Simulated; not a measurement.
# S4Cu2Ag2, LDA +U: a self-consistent calculation at fixed positions

Program: an electronic-structure code (development build), plane waves with its own PAW datasets. The cell is a known structure type with other elements put in, then strained and with its atoms displaced. It was generated, and needn't be a real material.

## Input

Lengths are in Å, energies in eV and positions fractional. Keys for the starting density, mixing and convergence are left out.

```yaml
crystal:
  lattice:
    - [4.084341, 4.041057, 0.018449]
    - [3.958718, -3.915167, -0.059022]
    - [3.896289, 0.013482, -4.77605]
  atoms:
    - { symbol: S, position: [0.999903, 0.694569, 0.752248] }
    - { symbol: S, position: [0.68138, 0.013209, 0.288948] }
    - { symbol: Cu, position: [0.608876, 0.36741, 0.005668] }
    - { symbol: Cu, position: [0.381674, 0.606638, 0.504957] }
    - { symbol: S, position: [0.502906, 0.27667, 0.729473] }
    - { symbol: S, position: [0.256185, 0.515872, 0.208587] }
    - { symbol: Ag, position: [0.087454, 0.903906, 0.008481] }
    - { symbol: Ag, position: [0.925866, 0.08993, 0.495711] }
kpoints:
  mp_grid: { grid: [4, 4, 4], shift: [0.5, 0.5, 0.0] }
magnetization:
  spin_polarized: true
scf:
  occupations: { method: fermi_dirac }
hamiltonian:
  pseudopotentials: { kind: paw }
  xc: lda
  hubbard:
    projectors: all-electron-ortho-atomic
    sites:
      - { species: Cu, l: d, u_eff: 3.89 }
      - { species: S, l: p, u_eff: 0.0 }
    v: [{ species: [Cu, S], l: [d, p], v: 0.97, r_cut: 2.486 }]
basis:
  ecutwfc: 420
```

## Result

- Free energy: -31504.4633 eV per cell, -3938.0579 eV per atom (its zero depends on the PAW datasets)
- Energy extrapolated to zero smearing: -31504.3686 eV per cell
- Valence electrons: 100
- k-points at the start of the run: 32
- Spin: collinear, with every site's spin moment under 0.01 μB

Electrons near each atom are the smooth valence density's integral over a sphere (radii in Å: S 1.32, Cu 1.40, Ag 1.40). The spheres may overlap, only waves up to 11 Å⁻¹ are summed, and the values aren't ionic charges.

| Atom | Electrons |
|---|---|
| S 1 | 5.43 |
| S 2 | 5.40 |
| Cu 3 | 18.99 |
| Cu 4 | 18.97 |
| S 5 | 5.38 |
| S 6 | 5.34 |
| Ag 7 | 18.13 |
| Ag 8 | 18.29 |

Long-wave Fourier components of the smooth valence density, as its integral over the cell times exp(-iG·r), in electrons:

| h k l | d, Å | Re | Im |
|---|---|---|---|
| 1 0 0 | 4.981 | 0.35 | -2.27 |
| 1 0 1 | 4.854 | -0.26 | 5.49 |
| 0 1 0 | 4.806 | -0.26 | -1.62 |
| 0 1 1 | 4.804 | -0.83 | -7.93 |
| 0 0 1 | 4.756 | -0.44 | -1.11 |
| 1 1 1 | 4.019 | 0.12 | 2.06 |
| 1 -1 0 | 3.976 | 14.2 | -1.24 |
| 1 1 0 | 3.102 | 54.0 | 13.1 |
| 1 -1 -1 | 3.081 | -11.4 | -51.9 |
| 1 1 2 | 3.039 | 56.1 | -10.1 |
| 1 -1 1 | 3.021 | 5.64 | -50.4 |
| 2 0 1 | 2.871 | -3.36 | -40.3 |
| 1 0 -1 | 2.811 | -0.73 | 5.51 |
| 0 2 1 | 2.784 | -4.01 | 41.0 |

This state isn't known to be the ground state.
